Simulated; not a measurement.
# B2CuOs2, r2SCAN: a self-consistent calculation at fixed positions

Program: an electronic-structure code (development build), plane waves with its own PAW datasets. The cell is a known structure type with other elements put in, at an estimated volume. It was generated, and needn't be a real material.

## Input

Lengths are in Å, energies in eV and positions fractional. Keys for the starting density, mixing and convergence are left out.

```yaml
crystal:
  lattice:
    - [0.0, 3.562216, 0.0]
    - [3.562216, 0.0, 0.0]
    - [1.781108, 1.781108, -4.169661]
  atoms:
    - { symbol: B, position: [0.375, 0.375, 0.25] }
    - { symbol: B, position: [0.625, 0.625, 0.75] }
    - { symbol: Cu, position: [0.0, 0.0, 0.0] }
    - { symbol: Os, position: [0.75, 0.25, 0.5] }
    - { symbol: Os, position: [0.25, 0.75, 0.5] }
kpoints:
  mp_grid: { grid: [6, 6, 4], shift: [0.5, 0.5, 0.5] }
magnetization:
  spin_polarized: false
scf:
  occupations: { method: fermi_dirac, width: 0.0747 }
  lower_state_search: "off"
hamiltonian:
  pseudopotentials: { kind: paw }
  xc: r2scan
basis:
  ecutwfc: 500
```

## Result

- Free energy: -29736.7277 eV per cell, -5947.3455 eV per atom (its zero depends on the PAW datasets)
- Energy extrapolated to zero smearing: -29736.6926 eV per cell
- Valence electrons: 57
- k-points at the start of the run: 42
- Spin: not polarised

Electrons near each atom are the smooth valence density's integral over a sphere (radii in Å: B 1.15, Cu 1.40, Os 1.40). The spheres may overlap, only waves up to 11 Å⁻¹ are summed, and the values aren't ionic charges.

| Atom | Electrons |
|---|---|
| B 1 | 3.53 |
| B 2 | 3.53 |
| Cu 3 | 18.65 |
| Os 4 | 15.85 |
| Os 5 | 15.85 |

Long-wave Fourier components of the smooth valence density, as its integral over the cell times exp(-iG·r), in electrons:

| h k l | d, Å | Re | Im |
|---|---|---|---|
| 0 0 1 | 4.170 | -7.20 | 0.00 |
| 0 1 0 | 3.276 | 12.9 | 0.00 |
| 0 1 1 | 3.276 | 12.9 | 0.00 |
| 1 0 0 | 3.276 | 12.9 | 0.00 |
| 1 0 1 | 3.276 | 12.9 | 0.00 |
| 1 1 1 | 2.519 | 0.49 | 0.00 |
| 1 -1 0 | 2.519 | 0.49 | 0.00 |
| 0 1 2 | 2.192 | 13.4 | 0.00 |
| 0 1 -1 | 2.192 | 13.4 | 0.00 |
| 1 0 2 | 2.192 | 13.4 | 0.00 |
| 1 0 -1 | 2.192 | 13.4 | 0.00 |
| 1 1 0 | 2.156 | 23.7 | 0.00 |
| 1 1 2 | 2.156 | 23.7 | 0.00 |
| 1 -1 1 | 2.156 | 23.7 | 0.00 |

This state isn't known to be the ground state.
